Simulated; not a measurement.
# Bi4MnS7F, a composed functional: a self-consistent calculation at fixed positions

Program: an electronic-structure code (development build), plane waves with its own PAW datasets. The cell is a crystal's, with a point defect. It was generated, and needn't be a real material.

## Input

Lengths are in Å, energies in eV and positions fractional. Keys for the starting density, mixing and convergence are left out.

```yaml
crystal:
  lattice:
    - [-0.002496, 4.118161, -0.001264]
    - [6.696688, -2.063141, 0.01202]
    - [3.1038, 0.001748, -11.83989]
  atoms:
    - { symbol: Bi, position: [0.133451, 0.240193, 0.068549] }
    - { symbol: Bi, position: [0.888306, 0.751607, 0.927289] }
    - { symbol: Bi, position: [0.309589, 0.635392, 0.342458] }
    - { symbol: Bi, position: [0.719741, 0.347986, 0.65536] }
    - { symbol: Mn, position: [0.986432, 0.002575, 0.5082] }
    - { symbol: S, position: [0.923037, 0.923486, 0.300491] }
    - { symbol: S, position: [0.024241, 0.039667, 0.692299] }
    - { symbol: S, position: [0.245413, 0.521094, 0.849286] }
    - { symbol: S, position: [0.730418, 0.487409, 0.137818] }
    - { symbol: S, position: [0.335627, 0.697383, 0.554874] }
    - { symbol: S, position: [0.630468, 0.298755, 0.4537] }
    - { symbol: S, position: [0.546237, 0.000898, 0.002766] }
    - { symbol: F, position: [0.549166, 0.04034, 0.216893] }
kpoints:
  mp_grid: { grid: [5, 3, 2], shift: [0.5, 0.5, 0.0] }
magnetization:
  spin_polarized: false
scf:
  occupations: { method: fermi_dirac, width: 0.0261 }
hamiltonian:
  pseudopotentials: { kind: paw }
  xc:
    exchange: { pbe: { weight: 1.0, kappa: 0.814, mu: 0.122 } }
    correlation: lyp
basis:
  ecutwfc: 420
```

## Result

- Free energy: -59672.6473 eV per cell, -4590.2036 eV per atom (its zero depends on the PAW datasets)
- Energy extrapolated to zero smearing: -59672.6194 eV per cell
- Valence electrons: 124
- k-points at the start of the run: 16
- Spin: not polarised

Electrons near each atom are the smooth valence density's integral over a sphere (radii in Å: Bi 1.40, Mn 1.40, S 1.32, F 0.96). The spheres may overlap, only waves up to 11 Å⁻¹ are summed, and the values aren't ionic charges.

| Atom | Electrons |
|---|---|
| Bi 1 | 12.56 |
| Bi 2 | 12.60 |
| Bi 3 | 12.60 |
| Bi 4 | 12.61 |
| Mn 5 | 13.96 |
| S 6 | 5.14 |
| S 7 | 5.22 |
| S 8 | 5.15 |
| S 9 | 5.16 |
| S 10 | 5.12 |
| S 11 | 5.17 |
| S 12 | 5.20 |
| F 13 | 6.63 |

Long-wave Fourier components of the smooth valence density, as its integral over the cell times exp(-iG·r), in electrons:

| h k l | d, Å | Re | Im |
|---|---|---|---|
| 0 0 1 | 11.845 | -5.03 | -5.41 |
| 0 1 0 | 6.479 | 6.60 | -1.36 |
| 0 1 1 | 6.404 | -0.53 | -4.83 |
| 0 0 2 | 5.923 | 16.1 | -4.89 |
| 0 1 -1 | 5.163 | -7.28 | 5.16 |
| 0 1 2 | 5.051 | -21.7 | -5.80 |
| 0 0 3 | 3.948 | 7.76 | 7.10 |
| 1 -1 0 | 3.926 | 7.54 | 2.79 |
| 1 0 0 | 3.923 | 13.1 | 4.13 |
| 0 1 -2 | 3.909 | 38.1 | 4.74 |
| 0 1 3 | 3.827 | -31.0 | 7.28 |
| 1 -1 -1 | 3.814 | -7.48 | -5.40 |
| 1 0 1 | 3.813 | -9.05 | 8.56 |
| 1 -1 1 | 3.645 | 14.1 | 1.56 |

This state isn't known to be the ground state.
